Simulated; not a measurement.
# PtSm, a composed functional: a self-consistent calculation at fixed positions

Program: an electronic-structure code (development build), plane waves with its own PAW datasets. The cell is a known structure type with other elements put in, then strained and with its atoms displaced. It was generated, and needn't be a real material.

## Input

Lengths are in Å, energies in eV and positions fractional. Keys for the starting density, mixing and convergence are left out.

```yaml
crystal:
  lattice:
    - [3.583853, 0.002427, -0.019794]
    - [0.002427, 3.580666, 0.005289]
    - [-0.019794, 0.005289, 3.600783]
  atoms:
    - { symbol: Pt, position: [0.066688, 0.033803, 0.970275] }
    - { symbol: Sm, position: [0.523404, 0.440699, 0.567655] }
kpoints:
  mp_grid: { grid: [5, 5, 5], shift: [0.0, 0.5, 0.0] }
magnetization:
  spin_polarized: false
scf:
  occupations: { method: fermi_dirac, width: 0.0372 }
  lower_state_search: "off"
hamiltonian:
  pseudopotentials: { kind: paw }
  xc: { exchange: { b88: 0.36, slater: 0.64 }, correlation: pbe }
basis:
  ecutwfc: 420
```

## Result

- Free energy: -20381.6093 eV per cell, -10190.8046 eV per atom (its zero depends on the PAW datasets)
- Energy extrapolated to zero smearing: -20381.5233 eV per cell
- Valence electrons: 34
- k-points at the start of the run: 63
- Spin: not polarised

Electrons near each atom are the smooth valence density's integral over a sphere (radii in Å: Pt 1.40, Sm 1.40). The spheres may overlap, only waves up to 11 Å⁻¹ are summed, and the values aren't ionic charges.

| Atom | Electrons |
|---|---|
| Pt 1 | 16.94 |
| Sm 2 | 13.81 |

Long-wave Fourier components of the smooth valence density, as its integral over the cell times exp(-iG·r), in electrons:

| h k l | d, Å | Re | Im |
|---|---|---|---|
| 0 0 1 | 3.601 | 3.15 | 6.58 |
| 1 0 0 | 3.584 | 1.50 | -3.66 |
| 0 1 0 | 3.581 | 2.86 | -6.37 |
| 1 0 -1 | 2.554 | 14.4 | -3.22 |
| 0 1 1 | 2.543 | 16.2 | -0.61 |
| 0 1 -1 | 2.535 | 13.3 | 1.59 |
| 1 1 0 | 2.535 | 14.2 | -3.73 |
| 1 -1 0 | 2.531 | 15.0 | -5.39 |
| 1 0 1 | 2.526 | 14.7 | -5.92 |
| 1 -1 -1 | 2.080 | 0.78 | -2.06 |
| 1 1 -1 | 2.078 | 0.23 | -8.22 |
| 1 1 1 | 2.067 | 0.72 | -1.79 |
| 1 -1 1 | 2.061 | 3.47 | 4.23 |
| 0 0 2 | 1.800 | 7.50 | -1.15 |

This state isn't known to be the ground state.
